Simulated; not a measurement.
# P3GeCu4Hf4, PBE: a self-consistent calculation at fixed positions

Program: an electronic-structure code (development build), plane waves with its own PAW datasets. The cell is a crystal's, with a point defect. It was generated, and needn't be a real material.

## Input

Lengths are in Å, energies in eV and positions fractional. Keys for the starting density, mixing and convergence are left out.

```yaml
crystal:
  lattice:
    - [5.913661, 3.2022, -0.075211]
    - [-3.946326, 6.411128, 0.044475]
    - [-0.079005, -0.003978, 5.921245]
  atoms:
    - { symbol: P, position: [0.150825, 0.251444, 0.209525] }
    - { symbol: P, position: [0.165068, 0.72826, 0.213762] }
    - { symbol: P, position: [0.682703, 0.018364, 0.225402] }
    - { symbol: Ge, position: [0.671308, 0.497529, 0.222031] }
    - { symbol: Cu, position: [0.182694, 0.238034, 0.649311] }
    - { symbol: Cu, position: [0.173365, 0.744956, 0.618279] }
    - { symbol: Cu, position: [0.69154, 0.984987, 0.622794] }
    - { symbol: Cu, position: [0.63628, 0.487277, 0.641916] }
    - { symbol: Hf, position: [0.018304, 0.009646, 0.010167] }
    - { symbol: Hf, position: [0.966232, 0.476681, 0.019682] }
    - { symbol: Hf, position: [0.512705, 0.758743, 0.974698] }
    - { symbol: Hf, position: [0.487624, 0.214786, 0.03827] }
kpoints:
  mp_grid: { grid: [3, 3, 3], shift: [0.5, 0.0, 0.5] }
magnetization:
  spin_polarized: false
scf:
  occupations: { method: fermi_dirac }
  lower_state_search: "off"
hamiltonian:
  pseudopotentials: { kind: paw }
  xc: pbe
basis:
  ecutwfc: 420
```

## Result

- Free energy: -95944.2804 eV per cell, -7995.3567 eV per atom (its zero depends on the PAW datasets)
- Energy extrapolated to zero smearing: -95944.1988 eV per cell
- Valence electrons: 209
- k-points at the start of the run: 14
- Spin: not polarised

Electrons near each atom are the smooth valence density's integral over a sphere (radii in Å: P 1.39, Ge 1.40, Cu 1.40, Hf 1.40). The spheres may overlap, only waves up to 11 Å⁻¹ are summed, and the values aren't ionic charges.

| Atom | Electrons |
|---|---|
| P 1 | 4.93 |
| P 2 | 4.55 |
| P 3 | 4.82 |
| Ge 4 | 13.27 |
| Cu 5 | 18.13 |
| Cu 6 | 18.14 |
| Cu 7 | 18.22 |
| Cu 8 | 18.16 |
| Hf 9 | 23.95 |
| Hf 10 | 24.06 |
| Hf 11 | 23.74 |
| Hf 12 | 24.05 |

Long-wave Fourier components of the smooth valence density, as its integral over the cell times exp(-iG·r), in electrons:

| h k l | d, Å | Re | Im |
|---|---|---|---|
| 0 1 0 | 7.516 | -1.86 | -4.86 |
| 1 0 0 | 6.713 | -6.31 | 8.53 |
| 0 0 1 | 5.920 | 48.4 | 21.9 |
| 1 -1 0 | 5.150 | 6.95 | -8.35 |
| 1 1 0 | 4.875 | 0.79 | -15.7 |
| 0 1 1 | 4.676 | -4.81 | 1.87 |
| 0 1 -1 | 4.626 | 9.84 | -15.1 |
| 1 0 -1 | 4.491 | -7.84 | 4.69 |
| 1 0 1 | 4.391 | 10.4 | 3.01 |
| 1 -1 -1 | 3.934 | 12.7 | -9.69 |
| 1 -1 1 | 3.839 | -17.8 | 1.35 |
| 1 1 -1 | 3.780 | -9.87 | -16.6 |
| 0 2 0 | 3.758 | 9.11 | -1.85 |
| 1 1 1 | 3.746 | -11.1 | -17.3 |

This state isn't known to be the ground state.
